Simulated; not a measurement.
# AgZn2Au, PBE with spin-orbit coupling: a self-consistent calculation at fixed positions

Program: an electronic-structure code (development build), plane waves with its own PAW datasets. The cell is a known structure type with other elements put in, at an estimated volume. It was generated, and needn't be a real material.

## Input

Lengths are in Å, energies in eV and positions fractional. Keys for the starting density, mixing and convergence are left out.

```yaml
crystal:
  lattice:
    - [0.0, 3.063963, 3.063963]
    - [3.063963, 0.0, 3.063963]
    - [3.063963, 3.063963, 0.0]
  atoms:
    - { symbol: Ag, position: [0.0, 0.0, 0.0] }
    - { symbol: Zn, position: [0.25, 0.25, 0.25] }
    - { symbol: Zn, position: [0.75, 0.75, 0.75] }
    - { symbol: Au, position: [0.5, 0.5, 0.5] }
kpoints:
  mp_grid: { grid: [5, 5, 5], shift: [0.0, 0.0, 0.0] }
magnetization:
  noncollinear: true
  spin_orbit: true
scf:
  occupations: { method: cold, width: 0.0532 }
hamiltonian:
  pseudopotentials: { kind: paw_fr }
  xc: pbe
basis:
  ecutwfc: 420
```

## Result

- Free energy: -27418.2320 eV per cell, -6854.5580 eV per atom (its zero depends on the PAW datasets)
- Energy extrapolated to zero smearing: -27418.2312 eV per cell
- Valence electrons: 62
- k-points at the start of the run: 10
- Spin: spinor wavefunctions, with every site's spin moment under 0.01 μB

Electrons near each atom are the smooth valence density's integral over a sphere (radii in Å: Ag 1.40, Zn 1.40, Au 1.40). The spheres may overlap, only waves up to 11 Å⁻¹ are summed, and the values aren't ionic charges.

| Atom | Electrons |
|---|---|
| Ag 1 | 18.36 |
| Zn 2 | 11.45 |
| Zn 3 | 11.45 |
| Au 4 | 18.11 |

Long-wave Fourier components of the smooth valence density, as its integral over the cell times exp(-iG·r), in electrons:

| h k l | d, Å | Re | Im |
|---|---|---|---|
| 0 0 1 | 3.538 | 0.73 | 0.00 |
| 0 1 0 | 3.538 | 0.73 | 0.00 |
| 1 0 0 | 3.538 | 0.73 | 0.00 |
| 1 1 1 | 3.538 | 0.73 | 0.00 |
| 0 1 1 | 3.064 | 7.67 | 0.00 |
| 1 0 1 | 3.064 | 7.67 | 0.00 |
| 1 1 0 | 3.064 | 7.67 | 0.00 |
| 0 1 -1 | 2.167 | 30.7 | 0.00 |
| 1 0 -1 | 2.167 | 30.7 | 0.00 |
| 1 1 2 | 2.167 | 30.7 | 0.00 |
| 1 2 1 | 2.167 | 30.7 | 0.00 |
| 1 -1 0 | 2.167 | 30.7 | 0.00 |
| 2 1 1 | 2.167 | 30.7 | 0.00 |
| 0 1 2 | 1.848 | 1.37 | 0.00 |

This state isn't known to be the ground state.
